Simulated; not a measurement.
# As2Eu2Au2, r2SCAN: a self-consistent calculation at fixed positions

Program: an electronic-structure code (development build), plane waves with its own PAW datasets. The cell is a known structure type with other elements put in, at an estimated volume. It was generated, and needn't be a real material.

## Input

Lengths are in Å, energies in eV and positions fractional. Keys for the starting density, mixing and convergence are left out.

```yaml
crystal:
  lattice:
    - [4.43262, 0.0, 0.0]
    - [-2.21631, 3.838764, 0.0]
    - [0.0, 0.0, 8.487033]
  atoms:
    - { symbol: As, position: [0.3333, 0.6667, 0.25] }
    - { symbol: As, position: [0.6666, 0.3333, 0.75] }
    - { symbol: Eu, position: [0.0, 0.0, 0.0] }
    - { symbol: Eu, position: [0.0, 0.0, 0.5] }
    - { symbol: Au, position: [0.3333, 0.6667, 0.75] }
    - { symbol: Au, position: [0.6666, 0.3333, 0.25] }
kpoints:
  mp_grid: { grid: [5, 5, 2], shift: [0.0, 0.0, 0.5] }
magnetization:
  spin_polarized: false
scf:
  occupations: { method: gaussian, width: 0.0464 }
  lower_state_search: standard
hamiltonian:
  pseudopotentials: { kind: paw }
  xc: r2scan
basis:
  ecutwfc: 500
```

## Result

- Free energy: -53607.5190 eV per cell, -8934.5865 eV per atom (its zero depends on the PAW datasets)
- Energy extrapolated to zero smearing: -53607.5041 eV per cell
- Valence electrons: 102
- k-points at the start of the run: 25 (the crystal's symmetry wasn't imposed)
- Spin: not polarised

Electrons near each atom are the smooth valence density's integral over a sphere (radii in Å: As 1.40, Eu 1.40, Au 1.40). The spheres may overlap, only waves up to 11 Å⁻¹ are summed, and the values aren't ionic charges.

| Atom | Electrons |
|---|---|
| As 1 | 14.22 |
| As 2 | 14.22 |
| Eu 3 | 14.66 |
| Eu 4 | 14.66 |
| Au 5 | 18.00 |
| Au 6 | 18.00 |

Long-wave Fourier components of the smooth valence density, as its integral over the cell times exp(-iG·r), in electrons:

| h k l | d, Å | Re | Im |
|---|---|---|---|
| 0 0 2 | 4.244 | -29.0 | 0.00 |
| 0 1 0 | 3.839 | -2.54 | 0.00 |
| 1 0 0 | 3.839 | -2.55 | -0.01 |
| 1 -1 0 | 3.839 | -2.55 | -0.01 |
| 0 1 1 | 3.498 | -3.75 | 0.00 |
| 0 1 -1 | 3.498 | 3.75 | 0.00 |
| 1 0 1 | 3.498 | 3.75 | 0.00 |
| 1 0 -1 | 3.498 | -3.75 | 0.00 |
| 1 -1 1 | 3.498 | -3.75 | 0.00 |
| 1 -1 -1 | 3.498 | 3.75 | 0.00 |
| 0 1 2 | 2.847 | 39.2 | 0.00 |
| 0 1 -2 | 2.847 | 39.2 | 0.00 |
| 1 0 2 | 2.847 | 39.2 | 0.01 |
| 1 0 -2 | 2.847 | 39.2 | 0.01 |

This state isn't known to be the ground state.
